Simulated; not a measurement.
# NaAlS2, LDA: a self-consistent calculation at fixed positions

Program: an electronic-structure code (development build), plane waves with its own PAW datasets. The cell is a known structure type with other elements put in, at an estimated volume. It was generated, and needn't be a real material.

## Input

Lengths are in Å, energies in eV and positions fractional. Keys for the starting density, mixing and convergence are left out.

```yaml
crystal:
  lattice:
    - [1.777661, 3.078998, 0.0]
    - [-1.777661, 3.078998, 0.0]
    - [0.0, -2.052662, 6.499014]
  atoms:
    - { symbol: Na, position: [0.5, 0.5, 0.5] }
    - { symbol: Al, position: [0.0, 0.0, 0.0] }
    - { symbol: S, position: [0.2662, 0.2662, 0.7986] }
    - { symbol: S, position: [0.7338, 0.7338, 0.2014] }
kpoints:
  mp_grid: { grid: [6, 6, 3], shift: [0.0, 0.0, 0.0] }
magnetization:
  spin_polarized: false
scf:
  occupations: { method: gaussian, width: 0.0612 }
  lower_state_search: "off"
hamiltonian:
  pseudopotentials: { kind: paw }
  xc: lda
basis:
  ecutwfc: 420
```

## Result

- Free energy: -3723.5635 eV per cell, -930.8909 eV per atom (its zero depends on the PAW datasets)
- Energy extrapolated to zero smearing: -3723.5635 eV per cell
- Valence electrons: 24
- k-points at the start of the run: 34
- Spin: not polarised

Electrons near each atom are the smooth valence density's integral over a sphere (radii in Å: Na 1.40, Al 1.40, S 1.32). The spheres may overlap, only waves up to 11 Å⁻¹ are summed, and the values aren't ionic charges.

| Atom | Electrons |
|---|---|
| Na 1 | 8.35 |
| Al 2 | 2.29 |
| S 3 | 5.45 |
| S 4 | 5.45 |

Long-wave Fourier components of the smooth valence density, as the integral over the cell of the density times exp(-iG·r), in electrons:

| h k l | d, Å | Re | Im |
|---|---|---|---|
| 0 0 1 | 6.499 | -3.08 | 0.00 |
| 0 0 2 | 3.249 | 2.51 | 0.00 |
| 0 1 0 | 3.041 | -6.75 | 0.00 |
| 1 0 0 | 3.041 | -6.75 | 0.00 |
| 1 1 -1 | 3.041 | -6.75 | 0.00 |
| 0 1 -1 | 2.936 | 1.94 | 0.00 |
| 1 0 -1 | 2.936 | 1.94 | 0.00 |
| 1 1 0 | 2.936 | 1.94 | 0.00 |
| 0 1 1 | 2.603 | 10.1 | 0.00 |
| 1 0 1 | 2.603 | 10.1 | 0.00 |
| 1 1 -2 | 2.603 | 10.1 | 0.00 |
| 0 1 -2 | 2.417 | -7.57 | 0.00 |
| 1 0 -2 | 2.417 | -7.57 | 0.00 |
| 1 1 1 | 2.417 | -7.57 | 0.00 |

This state isn't known to be the ground state.
